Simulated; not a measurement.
# O6Ba2B2Ca, a composed functional: a self-consistent calculation at fixed positions

Program: an electronic-structure code (development build), plane waves with its own PAW datasets. The cell is strained, with displaced atoms. It was generated, and needn't be a real material.

## Input

Lengths are in Å, energies in eV and positions fractional. Keys for the starting density, mixing and convergence are left out.

```yaml
crystal:
  lattice:
    - [-0.072012, 5.383103, 0.008649]
    - [4.768826, -2.755424, -0.007604]
    - [-1.56731, 2.703065, -5.765455]
  atoms:
    - { symbol: O, position: [0.307788, 0.364924, 0.806554] }
    - { symbol: O, position: [0.701377, 0.644618, 0.192788] }
    - { symbol: Ba, position: [0.209365, 0.719898, 0.280924] }
    - { symbol: Ba, position: [0.776484, 0.267402, 0.70913] }
    - { symbol: O, position: [0.30734, 0.762361, 0.734148] }
    - { symbol: O, position: [0.281581, 0.215323, 0.24333] }
    - { symbol: O, position: [0.666912, 0.184, 0.247718] }
    - { symbol: O, position: [0.769872, 0.734674, 0.705602] }
    - { symbol: B, position: [0.432832, 0.644737, 0.764451] }
    - { symbol: B, position: [0.550598, 0.430348, 0.248564] }
    - { symbol: Ca, position: [0.016677, 0.964936, 0.994625] }
kpoints:
  mp_grid: { grid: [4, 4, 3], shift: [0.0, 0.0, 0.0] }
magnetization:
  spin_polarized: false
scf:
  occupations: { method: tetrahedron }
  lower_state_search: "off"
hamiltonian:
  pseudopotentials: { kind: paw }
  xc: { exchange: r2scan, correlation: pbe }
basis:
  ecutwfc: 500
```

## Result

- Free energy: -17487.9823 eV per cell, -1589.8166 eV per atom (its zero depends on the PAW datasets)
- Valence electrons: 72
- k-points at the start of the run: 26
- Spin: not polarised

Electrons near each atom are the smooth valence density's integral over a sphere (radii in Å: O 0.95, Ba 1.40, B 1.15, Ca 1.40). The spheres may overlap, only waves up to 11 Å⁻¹ are summed, and the values aren't ionic charges.

| Atom | Electrons |
|---|---|
| O 1 | 5.86 |
| O 2 | 6.17 |
| Ba 3 | 7.43 |
| Ba 4 | 7.40 |
| O 5 | 6.06 |
| O 6 | 5.99 |
| O 7 | 5.70 |
| O 8 | 5.81 |
| B 9 | 5.25 |
| B 10 | 5.92 |
| Ca 11 | 8.84 |

Long-wave Fourier components of the smooth valence density, as the integral over the cell of the density times exp(-iG·r), in electrons:

| h k l | d, Å | Re | Im |
|---|---|---|---|
| 0 0 1 | 5.771 | 7.37 | -0.11 |
| 0 1 0 | 4.574 | -1.04 | 2.77 |
| 1 -1 1 | 4.557 | 2.08 | -2.07 |
| 1 0 0 | 4.467 | -2.20 | -0.95 |
| 1 -1 0 | 4.165 | 7.13 | -4.17 |
| 0 1 -1 | 4.137 | 9.49 | 2.25 |
| 1 0 1 | 4.082 | 4.74 | -0.16 |
| 0 1 1 | 3.207 | -1.68 | -2.70 |
| 1 -1 2 | 3.183 | 2.96 | -1.28 |
| 1 0 -1 | 3.158 | 2.78 | -3.78 |
| 0 0 2 | 2.885 | -26.6 | -3.65 |
| 1 -1 -1 | 2.804 | 16.1 | -1.49 |
| 0 1 -2 | 2.783 | 4.79 | 0.69 |
| 1 0 2 | 2.774 | 21.5 | 0.75 |

This state isn't known to be the ground state.
